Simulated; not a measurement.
# CsF3V, PBE with spin-orbit coupling: a self-consistent calculation at fixed positions

Program: an electronic-structure code (development build), plane waves with its own PAW datasets. The cell is a known structure type with other elements put in, then strained and with its atoms displaced. It was generated, and needn't be a real material.

## Input

Lengths are in Å, energies in eV and positions fractional. Keys for the starting density, mixing and convergence are left out.

```yaml
crystal:
  lattice:
    - [4.140908, -0.037444, -0.108149]
    - [-0.037444, 4.205817, -0.084439]
    - [-0.108149, -0.084439, 4.154202]
  atoms:
    - { symbol: Cs, position: [0.008368, 0.000887, 0.997634] }
    - { symbol: F, position: [0.499873, 0.495852, 0.998381] }
    - { symbol: F, position: [0.998248, 0.499102, 0.50157] }
    - { symbol: F, position: [0.492311, 0.00344, 0.502204] }
    - { symbol: V, position: [0.496392, 0.497657, 0.493191], spin: 2, spin_axis: [-0.30778, 0.94043, 0.14441] }
kpoints:
  mp_grid: { grid: [4, 4, 4], shift: [0.5, 0.0, 0.0] }
magnetization:
  noncollinear: true
  spin_orbit: true
scf:
  occupations: { method: fermi_dirac }
hamiltonian:
  pseudopotentials: { kind: paw_fr }
  xc: pbe
basis:
  ecutwfc: 420
```

## Result

- Free energy: -11016.8714 eV per cell, -2203.3743 eV per atom (its zero depends on the PAW datasets)
- Energy extrapolated to zero smearing: -11016.8697 eV per cell
- Valence electrons: 43
- k-points at the start of the run: 64
- Spin: spinor wavefunctions
- Total spin moment of the cell: about (-0.9, 2.8, 0.4) μB

Electrons near each atom are the smooth valence density's integral over a sphere (radii in Å: Cs 1.40, F 0.96, V 1.40). The spheres may overlap, only waves up to 11 Å⁻¹ are summed, and the values aren't ionic charges. The spin moments are the program's own, under a smooth weight round each atom that overlaps its neighbours', so an atom can show some of a neighbour's spin and they needn't add up to the total.

| Atom | Electrons | Spin moment (x, y, z), μB |
|---|---|---|
| Cs 1 | 6.77 | 0.00, 0.01, 0.00 |
| F 2 | 6.74 | -0.07, 0.21, 0.03 |
| F 3 | 6.74 | -0.07, 0.21, 0.03 |
| F 4 | 6.74 | -0.06, 0.19, 0.03 |
| V 5 | 12.29 | -0.74, 2.25, 0.35 |

Long-wave Fourier components of the smooth valence density, as its integral over the cell times exp(-iG·r), in electrons:

| h k l | d, Å | Re | Im |
|---|---|---|---|
| 0 1 0 | 4.203 | -11.3 | -0.51 |
| 0 0 1 | 4.147 | -11.2 | -0.14 |
| 1 0 0 | 4.136 | -11.3 | -0.72 |
| 0 1 -1 | 3.015 | 5.92 | -0.26 |
| 1 0 -1 | 3.009 | 5.89 | -0.09 |
| 1 -1 0 | 2.977 | 5.82 | -0.62 |
| 1 1 0 | 2.920 | 5.62 | 0.06 |
| 0 1 1 | 2.893 | 5.54 | 0.47 |
| 1 0 1 | 2.854 | 5.41 | 0.55 |
| 1 1 -1 | 2.465 | 9.10 | 0.32 |
| 1 -1 -1 | 2.429 | 8.93 | 0.46 |
| 1 -1 1 | 2.409 | 8.85 | -0.24 |
| 1 1 1 | 2.317 | 8.43 | -0.35 |
| 0 2 0 | 2.101 | 19.7 | 0.25 |

This state isn't known to be the ground state.
